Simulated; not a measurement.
# Ge6Ni6Mg, a composed functional: a self-consistent calculation at fixed positions

Program: an electronic-structure code (development build), plane waves with its own PAW datasets. The cell is a known structure type with other elements put in, at an estimated volume. It was generated, and needn't be a real material.

## Input

Lengths are in Å, energies in eV and positions fractional. Keys for the starting density, mixing and convergence are left out.

```yaml
crystal:
  lattice:
    - [5.13768, 0.0, 0.0]
    - [-2.56884, 4.449363, 0.0]
    - [0.0, 0.0, 7.84659]
  atoms:
    - { symbol: Ge, position: [0.3333, 0.6667, 0.0] }
    - { symbol: Ge, position: [0.6666, 0.3333, 0.0] }
    - { symbol: Ni, position: [0.0, 0.5, 0.24961] }
    - { symbol: Ni, position: [0.5, 0.0, 0.24961] }
    - { symbol: Ni, position: [0.5, 0.5, 0.24961] }
    - { symbol: Ni, position: [0.5, 0.0, 0.75039] }
    - { symbol: Ni, position: [0.0, 0.5, 0.75039] }
    - { symbol: Ni, position: [0.5, 0.5, 0.75039] }
    - { symbol: Ge, position: [0.0, 0.0, 0.33851] }
    - { symbol: Ge, position: [0.0, 0.0, 0.66149] }
    - { symbol: Mg, position: [0.0, 0.0, 0.0] }
    - { symbol: Ge, position: [0.3333, 0.6667, 0.5] }
    - { symbol: Ge, position: [0.6666, 0.3333, 0.5] }
kpoints:
  mp_grid: { grid: [4, 4, 3], shift: [0.0, 0.0, 0.0] }
magnetization:
  spin_polarized: false
scf:
  occupations: { method: fermi_dirac }
  lower_state_search: "off"
hamiltonian:
  pseudopotentials: { kind: paw }
  xc: { exchange: r2scan, correlation: pbe }
basis:
  ecutwfc: 500
```

## Result

- Free energy: -62811.0111 eV per cell, -4831.6162 eV per atom (its zero depends on the PAW datasets)
- Energy extrapolated to zero smearing: -62810.8941 eV per cell
- Valence electrons: 202
- k-points at the start of the run: 14
- Spin: not polarised

Electrons near each atom are the smooth valence density's integral over a sphere (radii in Å: Ge 1.40, Ni 1.38, Mg 1.40). The spheres may overlap, only waves up to 11 Å⁻¹ are summed, and the values aren't ionic charges.

| Atom | Electrons |
|---|---|
| Ge 1 | 13.27 |
| Ge 2 | 13.27 |
| Ni 3 | 18.00 |
| Ni 4 | 18.00 |
| Ni 5 | 18.00 |
| Ni 6 | 18.00 |
| Ni 7 | 18.00 |
| Ni 8 | 18.00 |
| Ge 9 | 13.06 |
| Ge 10 | 13.06 |
| Mg 11 | 8.95 |
| Ge 12 | 13.20 |
| Ge 13 | 13.20 |

Long-wave Fourier components of the smooth valence density, as its integral over the cell times exp(-iG·r), in electrons:

| h k l | d, Å | Re | Im |
|---|---|---|---|
| 0 0 1 | 7.847 | -4.28 | 0.00 |
| 0 1 0 | 4.449 | -23.2 | 0.00 |
| 1 0 0 | 4.449 | -23.2 | -0.01 |
| 1 -1 0 | 4.449 | -23.2 | -0.01 |
| 0 0 2 | 3.923 | -49.0 | 0.00 |
| 0 1 1 | 3.870 | -3.87 | 0.00 |
| 0 1 -1 | 3.870 | -3.87 | 0.00 |
| 1 0 1 | 3.870 | -3.87 | 0.00 |
| 1 0 -1 | 3.870 | -3.87 | 0.00 |
| 1 -1 1 | 3.870 | -3.87 | 0.00 |
| 1 -1 -1 | 3.870 | -3.87 | 0.00 |
| 0 1 2 | 2.943 | 6.44 | 0.00 |
| 0 1 -2 | 2.943 | 6.44 | 0.00 |
| 1 0 2 | 2.943 | 6.43 | -0.01 |

This state isn't known to be the ground state.
